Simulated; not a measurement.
# Sr2H2I2, a composed functional: a self-consistent calculation at fixed positions

Program: an electronic-structure code (development build), plane waves with its own PAW datasets. The cell is a known structure type with other elements put in, at an estimated volume. It was generated, and needn't be a real material.

## Input

Lengths are in Å, energies in eV and positions fractional. Keys for the starting density, mixing and convergence are left out.

```yaml
crystal:
  lattice:
    - [4.71909, 0.0, 0.0]
    - [0.0, 4.71909, 0.0]
    - [0.0, 0.0, 7.689536]
  atoms:
    - { symbol: Sr, position: [0.0, 0.5, 0.19] }
    - { symbol: Sr, position: [0.5, 0.0, 0.81] }
    - { symbol: H, position: [0.0, 0.0, 0.0] }
    - { symbol: H, position: [0.5, 0.5, 0.0] }
    - { symbol: I, position: [0.0, 0.5, 0.68] }
    - { symbol: I, position: [0.5, 0.0, 0.32] }
kpoints:
  mp_grid: { grid: [2, 2, 1], shift: [0, 0, 0] }
magnetization:
  spin_polarized: false
scf:
  occupations: { method: gaussian, width: 0.0836 }
hamiltonian:
  pseudopotentials: { kind: paw }
  xc:
    exchange: pbe
    correlation: pbe
    exx: { coeff: 0.271, omega: 0.217 }
basis:
  ecutwfc: 420
```

## Result

The hybrid ran on the mesh above. Its free energy and density were then corrected to a 4×4×3 mesh, by adding the change that a PBE run showed between the two meshes.

- Free energy: -22168.8124 eV per cell, -3694.8021 eV per atom (its zero depends on the PAW datasets)
- Valence electrons: 56
- k-points at the start of the run: 3
- Spin: not polarised

Electrons near each atom are the smooth valence density's integral over a sphere (radii in Å: Sr 1.40, H 0.66, I 1.40). The spheres may overlap, only waves up to 11 Å⁻¹ are summed, and the values aren't ionic charges.

| Atom | Electrons |
|---|---|
| Sr 1 | 7.90 |
| Sr 2 | 7.90 |
| H 3 | 0.61 |
| H 4 | 0.61 |
| I 5 | 15.15 |
| I 6 | 15.15 |

Long-wave Fourier components of the smooth valence density, as its integral over the cell times exp(-iG·r), in electrons:

| h k l | d, Å | Re | Im |
|---|---|---|---|
| 0 0 1 | 7.689 | -4.90 | 0.00 |
| 0 1 1 | 4.022 | 0.00 | -11.4 |
| 0 1 -1 | 4.022 | 0.00 | 11.4 |
| 1 0 1 | 4.022 | 0.00 | 11.4 |
| 1 0 -1 | 4.022 | 0.00 | -11.4 |
| 0 0 2 | 3.845 | -22.1 | 0.00 |
| 1 1 0 | 3.337 | -30.6 | 0.00 |
| 1 -1 0 | 3.337 | -30.6 | 0.00 |
| 1 1 1 | 3.061 | 6.99 | 0.00 |
| 1 1 -1 | 3.061 | 6.99 | 0.00 |
| 1 -1 1 | 3.061 | 6.99 | 0.00 |
| 1 -1 -1 | 3.061 | 6.99 | 0.00 |
| 0 1 2 | 2.981 | 0.00 | 21.8 |
| 0 1 -2 | 2.981 | 0.00 | -21.8 |

This state isn't known to be the ground state.
